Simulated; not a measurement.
# MgB2Fe2, PBE: a self-consistent calculation at fixed positions

Program: an electronic-structure code (development build), plane waves with its own PAW datasets. The cell is a known structure type with other elements put in, at an estimated volume. It was generated, and needn't be a real material.

## Input

Lengths are in Å, energies in eV and positions fractional. Keys for the starting density, mixing and convergence are left out.

```yaml
crystal:
  lattice:
    - [2.986476, 0.0, 0.0]
    - [1.493238, -5.642938, 0.0]
    - [0.0, 0.0, -2.937434]
  atoms:
    - { symbol: Mg, position: [0.0, 0.0, 0.0] }
    - { symbol: B, position: [0.22, 0.56, 0.0] }
    - { symbol: B, position: [0.78, 0.44, 0.0] }
    - { symbol: Fe, position: [0.352, 0.296, 0.5] }
    - { symbol: Fe, position: [0.648, 0.704, 0.5] }
kpoints:
  mp_grid: { grid: [6, 3, 6], shift: [0.5, 0.0, 0.0] }
magnetization:
  spin_polarized: false
scf:
  occupations: { method: fermi_dirac }
  lower_state_search: "off"
hamiltonian:
  pseudopotentials: { kind: paw }
  xc: pbe
basis:
  ecutwfc: 420
```

## Result

- Free energy: -11197.1252 eV per cell, -2239.4250 eV per atom (its zero depends on the PAW datasets)
- Energy extrapolated to zero smearing: -11197.0382 eV per cell
- Valence electrons: 48
- k-points at the start of the run: 36
- Spin: not polarised

Electrons near each atom are the smooth valence density's integral over a sphere (radii in Å: Mg 1.40, B 1.15, Fe 1.40). The spheres may overlap, only waves up to 11 Å⁻¹ are summed, and the values aren't ionic charges.

| Atom | Electrons |
|---|---|
| Mg 1 | 9.43 |
| B 2 | 3.52 |
| B 3 | 3.52 |
| Fe 4 | 16.20 |
| Fe 5 | 16.20 |

Long-wave Fourier components of the smooth valence density, as its integral over the cell times exp(-iG·r), in electrons:

| h k l | d, Å | Re | Im |
|---|---|---|---|
| 0 1 0 | 5.643 | -3.83 | 0.00 |
| 0 0 1 | 2.937 | -12.9 | 0.00 |
| 1 0 0 | 2.887 | -5.89 | 0.00 |
| 1 1 0 | 2.887 | -5.89 | 0.00 |
| 0 2 0 | 2.821 | -9.65 | 0.00 |
| 0 1 1 | 2.606 | 10.6 | 0.00 |
| 0 1 -1 | 2.606 | 10.6 | 0.00 |
| 1 2 0 | 2.339 | 23.5 | 0.00 |
| 1 -1 0 | 2.339 | 23.5 | 0.00 |
| 1 0 1 | 2.059 | 16.4 | 0.00 |
| 1 0 -1 | 2.059 | 16.4 | 0.00 |
| 1 1 1 | 2.059 | 16.4 | 0.00 |
| 1 1 -1 | 2.059 | 16.4 | 0.00 |
| 0 2 1 | 2.035 | 20.9 | 0.00 |

This state isn't known to be the ground state.
